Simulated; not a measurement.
# CeP2O6H2, PBE: a self-consistent calculation at fixed positions

Program: an electronic-structure code (development build), plane waves with its own PAW datasets. The cell is strained, with displaced atoms. It was generated, and needn't be a real material.

## Input

Lengths are in Å, energies in eV and positions fractional. Keys for the starting density, mixing and convergence are left out.

```yaml
crystal:
  lattice:
    - [2.823054, 5.063111, 0.180805]
    - [-2.839421, 5.07256, -0.004618]
    - [0.182944, 0.100362, 5.511017]
  atoms:
    - { symbol: Ce, position: [0.993923, 0.015088, 0.497918] }
    - { symbol: P, position: [0.658019, 0.679537, 0.190036] }
    - { symbol: P, position: [0.334657, 0.347132, 0.801981] }
    - { symbol: O, position: [0.812973, 0.81257, 0.270975] }
    - { symbol: O, position: [0.395683, 0.811306, 0.274325] }
    - { symbol: O, position: [0.827184, 0.355136, 0.276809] }
    - { symbol: O, position: [0.619518, 0.208673, 0.727779] }
    - { symbol: O, position: [0.180152, 0.194435, 0.734176] }
    - { symbol: O, position: [0.159798, 0.640018, 0.716596] }
    - { symbol: H, position: [0.680132, 0.663072, 0.930818] }
    - { symbol: H, position: [0.335642, 0.345385, 0.077024] }
kpoints:
  mp_grid: { grid: [4, 4, 4], shift: [0.0, 0.5, 0.0] }
magnetization:
  spin_polarized: false
scf:
  occupations: { method: fermi_dirac }
  lower_state_search: "off"
hamiltonian:
  pseudopotentials: { kind: paw }
  xc: pbe
basis:
  ecutwfc: 420
```

## Result

- Free energy: -11529.5438 eV per cell, -1048.1403 eV per atom (its zero depends on the PAW datasets)
- Energy extrapolated to zero smearing: -11529.5431 eV per cell
- Valence electrons: 60
- k-points at the start of the run: 32
- Spin: not polarised

Electrons near each atom are the smooth valence density's integral over a sphere (radii in Å: Ce 1.40, P 1.39, O 0.95, H 0.66). The spheres may overlap, only waves up to 11 Å⁻¹ are summed, and the values aren't ionic charges.

| Atom | Electrons |
|---|---|
| Ce 1 | 9.43 |
| P 2 | 9.06 |
| P 3 | 8.66 |
| O 4 | 5.86 |
| O 5 | 6.14 |
| O 6 | 5.76 |
| O 7 | 6.03 |
| O 8 | 5.78 |
| O 9 | 5.86 |
| H 10 | 0.75 |
| H 11 | 0.69 |

Long-wave Fourier components of the smooth valence density, as its integral over the cell times exp(-iG·r), in electrons:

| h k l | d, Å | Re | Im |
|---|---|---|---|
| 0 0 1 | 5.500 | -9.52 | -0.12 |
| 1 1 0 | 5.065 | 4.44 | -0.44 |
| 0 1 0 | 4.947 | 4.43 | -0.87 |
| 1 0 0 | 4.926 | 5.48 | 0.99 |
| 1 0 1 | 3.814 | 6.45 | 0.73 |
| 1 1 1 | 3.794 | -22.7 | 0.72 |
| 0 1 -1 | 3.754 | -21.6 | 1.74 |
| 1 1 -1 | 3.661 | 6.54 | -0.46 |
| 0 1 1 | 3.607 | 6.80 | -0.82 |
| 1 0 -1 | 3.540 | -21.3 | -1.01 |
| 1 2 0 | 2.905 | 0.58 | -3.23 |
| 2 1 0 | 2.893 | 0.98 | 1.58 |
| 1 -1 0 | 2.827 | 0.56 | 0.93 |
| 0 0 2 | 2.750 | -21.2 | 0.02 |

This state isn't known to be the ground state.
